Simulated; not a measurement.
# BiCsCl3, a composed functional: a self-consistent calculation at fixed positions

Program: an electronic-structure code (development build), plane waves with its own PAW datasets. The cell is a known structure type with other elements put in, at an estimated volume. It was generated, and needn't be a real material.

## Input

Lengths are in Å, energies in eV and positions fractional. Keys for the starting density, mixing and convergence are left out.

```yaml
crystal:
  lattice:
    - [5.535538, 0.0, 0.0]
    - [0.0, 5.535538, 0.0]
    - [0.0, 0.0, 5.535538]
  atoms:
    - { symbol: Bi, position: [0.5, 0.5, 0.5] }
    - { symbol: Cs, position: [0.0, 0.0, 0.0] }
    - { symbol: Cl, position: [0.0, 0.5, 0.5] }
    - { symbol: Cl, position: [0.5, 0.0, 0.5] }
    - { symbol: Cl, position: [0.5, 0.5, 0.0] }
kpoints:
  mp_grid: { grid: [2, 2, 2], shift: [0, 0, 0] }
magnetization:
  spin_polarized: false
scf:
  occupations: { method: fermi_dirac, width: 0.0824 }
hamiltonian:
  pseudopotentials: { kind: paw }
  xc:
    exchange: pbe
    correlation: pbe
    exx: { coeff: 0.357, omega: 0.22 }
basis:
  ecutwfc: 420
```

## Result

The hybrid ran on the mesh above. Its free energy and density were then corrected to a 3×3×3 mesh, by adding the change that a PBE run showed between the two meshes.

- Free energy: -21326.4455 eV per cell, -4265.2891 eV per atom (its zero depends on the PAW datasets)
- Valence electrons: 45
- k-points at the start of the run: 4
- Spin: not polarised

Electrons near each atom are the smooth valence density's integral over a sphere (radii in Å: Bi 1.40, Cs 1.40, Cl 1.28). The spheres may overlap, only waves up to 11 Å⁻¹ are summed, and the values aren't ionic charges.

| Atom | Electrons |
|---|---|
| Bi 1 | 12.63 |
| Cs 2 | 6.67 |
| Cl 3 | 6.24 |
| Cl 4 | 6.24 |
| Cl 5 | 6.24 |

Long-wave Fourier components of the smooth valence density, as its integral over the cell times exp(-iG·r), in electrons:

| h k l | d, Å | Re | Im |
|---|---|---|---|
| 0 0 1 | 5.535 | -11.5 | 0.00 |
| 0 1 0 | 5.535 | -11.5 | 0.00 |
| 1 0 0 | 5.535 | -11.5 | 0.00 |
| 0 1 1 | 3.914 | 9.61 | 0.00 |
| 0 1 -1 | 3.914 | 9.61 | 0.00 |
| 1 0 1 | 3.914 | 9.61 | 0.00 |
| 1 0 -1 | 3.914 | 9.61 | 0.00 |
| 1 1 0 | 3.914 | 9.61 | 0.00 |
| 1 -1 0 | 3.914 | 9.61 | 0.00 |
| 1 1 1 | 3.196 | 6.56 | 0.00 |
| 1 1 -1 | 3.196 | 6.56 | 0.00 |
| 1 -1 1 | 3.196 | 6.56 | 0.00 |
| 1 -1 -1 | 3.196 | 6.56 | 0.00 |
| 0 0 2 | 2.768 | 19.0 | 0.00 |

This state isn't known to be the ground state.
